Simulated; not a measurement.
# MoNd, a composed functional: a self-consistent calculation at fixed positions

Program: an electronic-structure code (development build), plane waves with its own PAW datasets. The cell is a known structure type with other elements put in, at an estimated volume. It was generated, and needn't be a real material.

## Input

Lengths are in Å, energies in eV and positions fractional. Keys for the starting density, mixing and convergence are left out.

```yaml
crystal:
  lattice:
    - [0.0, 2.792462, 2.792462]
    - [2.792462, 0.0, 2.792462]
    - [2.792462, 2.792462, 0.0]
  atoms:
    - { symbol: Mo, position: [0.5, 0.5, 0.5] }
    - { symbol: Nd, position: [0.0, 0.0, 0.0] }
kpoints:
  mp_grid: { grid: [3, 3, 3], shift: [0, 0, 0] }
magnetization:
  spin_polarized: false
scf:
  occupations: { method: fermi_dirac }
hamiltonian:
  pseudopotentials: { kind: paw }
  xc:
    exchange: pbe
    correlation: pbe
    exx: { coeff: 0.493, omega: 0.242 }
basis:
  ecutwfc: 420
```

## Result

The hybrid ran on the mesh above. Its free energy and density were then corrected to a 6×6×6 mesh, by adding the change that a PBE run showed between the two meshes.

- Free energy: -12288.5868 eV per cell, -6144.2934 eV per atom (its zero depends on the PAW datasets)
- Valence electrons: 28
- Spin: not polarised

Electrons near each atom are the smooth valence density's integral over a sphere (radii in Å: Mo 1.40, Nd 1.40). The spheres may overlap, only waves up to 11 Å⁻¹ are summed, and the values aren't ionic charges.

| Atom | Electrons |
|---|---|
| Mo 1 | 12.84 |
| Nd 2 | 11.76 |

Long-wave Fourier components of the smooth valence density, as its integral over the cell times exp(-iG·r), in electrons:

| h k l | d, Å | Re | Im |
|---|---|---|---|
| 0 0 1 | 3.224 | -1.34 | 0.00 |
| 0 1 0 | 3.224 | -1.34 | 0.00 |
| 1 0 0 | 3.224 | -1.34 | 0.00 |
| 1 1 1 | 3.224 | -1.34 | 0.00 |
| 0 1 1 | 2.792 | 12.8 | 0.00 |
| 1 0 1 | 2.792 | 12.8 | 0.00 |
| 1 1 0 | 2.792 | 12.8 | 0.00 |
| 1 2 1 | 1.975 | 7.03 | 0.00 |
| 2 1 1 | 1.975 | 7.03 | 0.00 |
| 0 1 -1 | 1.975 | 7.03 | 0.00 |
| 1 0 -1 | 1.975 | 7.03 | 0.00 |
| 1 1 2 | 1.975 | 7.03 | 0.00 |
| 1 -1 0 | 1.975 | 7.03 | 0.00 |
| 0 1 2 | 1.684 | -1.47 | 0.00 |

A later search on this cell and these settings reached a state 183 meV per atom lower, so the state above isn't the ground state.
